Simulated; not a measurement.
# Au4Lu4, a composed functional: a self-consistent calculation at fixed positions

Program: an electronic-structure code (development build), plane waves with its own PAW datasets. The cell is a known structure type with other elements put in, at an estimated volume, with no exact symmetry. It was generated, and needn't be a real material.

## Input

Lengths are in Å, energies in eV and positions fractional. Keys for the starting density, mixing and convergence are left out.

```yaml
crystal:
  lattice:
    - [7.2494117, 3.61422723, -0.01541704]
    - [-0.01504143, 7.25853733, -0.00040489]
    - [-0.00760705, -0.00020194, 3.6360104]
  atoms:
    - { symbol: Au, position: [0.000682, 0.99602, 0.993831] }
    - { symbol: Au, position: [0.999463, 0.499195, 0.00524] }
    - { symbol: Au, position: [0.495316, 0.252916, 0.003702] }
    - { symbol: Au, position: [0.495096, 0.752884, 0.023725] }
    - { symbol: Lu, position: [0.245451, 0.130543, 0.501161] }
    - { symbol: Lu, position: [0.247813, 0.625419, 0.494718] }
    - { symbol: Lu, position: [0.757528, 0.37782, 0.495133] }
    - { symbol: Lu, position: [0.75029, 0.877194, 0.49648] }
kpoints:
  mp_grid: { grid: [3, 3, 5], shift: [0.5, 0.0, 0.0] }
magnetization:
  spin_polarized: false
scf:
  occupations: { method: fermi_dirac, width: 0.044 }
  lower_state_search: "off"
hamiltonian:
  pseudopotentials: { kind: paw }
  xc: { exchange: { pbe: 0.27, b88: 0.73 }, correlation: pbe }
basis:
  ecutwfc: 420
```

## Result

- Free energy: -111755.2877 eV per cell, -13969.4110 eV per atom (its zero depends on the PAW datasets)
- Energy extrapolated to zero smearing: -111755.2750 eV per cell
- Valence electrons: 176
- k-points at the start of the run: 23
- Spin: not polarised

Electrons near each atom are the smooth valence density's integral over a sphere (radii in Å: Au 1.40, Lu 1.40). The spheres may overlap, only waves up to 11 Å⁻¹ are summed, and the values aren't ionic charges.

| Atom | Electrons |
|---|---|
| Au 1 | 17.87 |
| Au 2 | 17.88 |
| Au 3 | 17.85 |
| Au 4 | 17.85 |
| Lu 5 | 22.72 |
| Lu 6 | 22.72 |
| Lu 7 | 22.71 |
| Lu 8 | 22.71 |

Long-wave Fourier components of the smooth valence density, as its integral over the cell times exp(-iG·r), in electrons:

| h k l | d, Å | Re | Im |
|---|---|---|---|
| 1 0 0 | 7.257 | 2.12 | -1.08 |
| 0 1 0 | 6.503 | -0.59 | -0.10 |
| 1 1 0 | 6.481 | -1.07 | -0.27 |
| 1 -1 0 | 4.033 | 0.04 | 0.87 |
| 2 1 0 | 4.018 | 1.23 | -1.31 |
| 0 0 1 | 3.636 | -21.4 | -3.77 |
| 1 2 0 | 3.629 | -21.1 | 3.38 |
| 2 0 0 | 3.628 | -21.1 | 1.88 |
| 1 0 -1 | 3.256 | -1.91 | -2.95 |
| 0 2 0 | 3.251 | -0.23 | 1.69 |
| 1 0 1 | 3.245 | -1.08 | 1.47 |
| 2 2 0 | 3.241 | -3.07 | 0.31 |
| 0 1 1 | 3.176 | 2.39 | 1.93 |
| 1 1 -1 | 3.174 | 2.06 | 0.38 |

This state isn't known to be the ground state.
